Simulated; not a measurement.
# F24Ag4Pd4, PBE: a self-consistent calculation at fixed positions

Program: an electronic-structure code (development build), plane waves with its own PAW datasets. The cell is a slab in vacuum. It was generated, and needn't be a real material.

## Input

Lengths are in Å, energies in eV and positions fractional. Keys for the starting density, mixing and convergence are left out.

```yaml
crystal:
  lattice:
    - [5.040143, 0.0, 0.0]
    - [-2.419544, -4.387045, 0.0]
    - [0.0, 0.0, 35.32787846]
  atoms:
    - { symbol: F, position: [0.08244, 0.232311, 0.33890973] }
    - { symbol: F, position: [0.383378, 0.933442, 0.61612649] }
    - { symbol: F, position: [0.141546, 0.633123, 0.27260319] }
    - { symbol: F, position: [0.404427, 0.28378, 0.54303237] }
    - { symbol: F, position: [0.68747, 0.831258, 0.40561156] }
    - { symbol: F, position: [0.96442, 0.521243, 0.67838759] }
    - { symbol: F, position: [0.817686, 0.713994, 0.4826105] }
    - { symbol: F, position: [0.164857, 0.434735, 0.75939682] }
    - { symbol: Ag, position: [0.753876, 0.257583, 0.44286945] }
    - { symbol: Ag, position: [0.059178, 0.945914, 0.71931707] }
    - { symbol: F, position: [0.098361, 0.572946, 0.40925572] }
    - { symbol: F, position: [0.381479, 0.245243, 0.68081331] }
    - { symbol: F, position: [0.424683, 0.98594, 0.48332733] }
    - { symbol: F, position: [0.734412, 0.691488, 0.75870571] }
    - { symbol: Ag, position: [0.10658, 0.878924, 0.30882956] }
    - { symbol: Ag, position: [0.405359, 0.581457, 0.58427054] }
    - { symbol: F, position: [0.403147, 0.227802, 0.40805101] }
    - { symbol: F, position: [0.720044, 0.924579, 0.68859552] }
    - { symbol: F, position: [0.132902, 0.285075, 0.47798456] }
    - { symbol: F, position: [0.407261, 0.009292, 0.75036959] }
    - { symbol: F, position: [0.392604, 0.849139, 0.34364114] }
    - { symbol: F, position: [0.719324, 0.574951, 0.61437129] }
    - { symbol: F, position: [0.810782, 0.964224, 0.27240169] }
    - { symbol: F, position: [0.127193, 0.697695, 0.54761544] }
    - { symbol: F, position: [0.644735, 0.514613, 0.34605915] }
    - { symbol: F, position: [0.98838, 0.228452, 0.6174058] }
    - { symbol: F, position: [0.529421, 0.299264, 0.2703138] }
    - { symbol: F, position: [0.813498, 0.994985, 0.5440596] }
    - { symbol: Pd, position: [0.419258, 0.542559, 0.37644715] }
    - { symbol: Pd, position: [0.717229, 0.270288, 0.64775436] }
    - { symbol: Pd, position: [0.808272, 0.264475, 0.24060318] }
    - { symbol: Pd, position: [0.053025, 0.966801, 0.51783366] }
kpoints:
  mp_grid: { grid: [4, 4, 1], shift: [0.0, 0.5, 0.0] }
magnetization:
  spin_polarized: false
scf:
  occupations: { method: gaussian, width: 0.1015 }
  lower_state_search: "off"
hamiltonian:
  pseudopotentials: { kind: paw }
  xc: pbe
efield:
  axis: 3
  dipole_correction: true
basis:
  ecutwfc: 420
```

## Result

- Free energy: -77612.5098 eV per cell, -2425.3909 eV per atom (its zero depends on the PAW datasets)
- Energy extrapolated to zero smearing: -77612.4157 eV per cell
- Valence electrons: 316
- k-points at the start of the run: 8
- Spin: not polarised

Electrons near each atom are the smooth valence density's integral over a sphere (radii in Å: F 0.96, Ag 1.40, Pd 1.40). The spheres may overlap, only waves up to 11 Å⁻¹ are summed, and the values aren't ionic charges.

| Atom | Electrons |
|---|---|
| F 1 | 6.64 |
| F 2 | 6.65 |
| F 3 | 6.73 |
| F 4 | 6.69 |
| F 5 | 6.76 |
| F 6 | 6.85 |
| F 7 | 6.75 |
| F 8 | 6.36 |
| Ag 9 | 17.90 |
| Ag 10 | 18.06 |
| F 11 | 6.66 |
| F 12 | 6.66 |
| F 13 | 6.63 |
| F 14 | 6.46 |
| Ag 15 | 18.34 |
| Ag 16 | 18.12 |
| F 17 | 6.69 |
| F 18 | 6.62 |
| F 19 | 6.62 |
| F 20 | 6.51 |
| F 21 | 6.71 |
| F 22 | 6.73 |
| F 23 | 6.69 |
| F 24 | 6.70 |
| F 25 | 6.95 |
| F 26 | 6.72 |
| F 27 | 6.69 |
| F 28 | 7.00 |
| Pd 29 | 18.96 |
| Pd 30 | 18.41 |
| Pd 31 | 17.49 |
| Pd 32 | 19.21 |

Long-wave Fourier components of the smooth valence density, as its integral over the cell times exp(-iG·r), in electrons:

| h k l | d, Å | Re | Im |
|---|---|---|---|
| 0 0 1 | 35.328 | -181 | -2.63 |
| 0 0 2 | 17.664 | -27.2 | -0.58 |
| 0 0 3 | 11.776 | 55.0 | 4.84 |
| 0 0 4 | 8.832 | 22.3 | -3.99 |
| 0 0 5 | 7.066 | -20.8 | 0.86 |
| 0 0 6 | 5.888 | -24.7 | -1.30 |
| 0 0 7 | 5.047 | 6.95 | 4.92 |
| 0 0 8 | 4.416 | 27.4 | -6.35 |
| 1 0 0 | 4.413 | 12.2 | 4.96 |
| 0 1 0 | 4.387 | 10.0 | -12.0 |
| 1 0 1 | 4.379 | 4.17 | 3.59 |
| 1 0 -1 | 4.379 | -0.24 | 1.66 |
| 0 1 1 | 4.354 | -6.53 | 14.4 |
| 0 1 -1 | 4.354 | 2.83 | -4.84 |

This state isn't known to be the ground state.
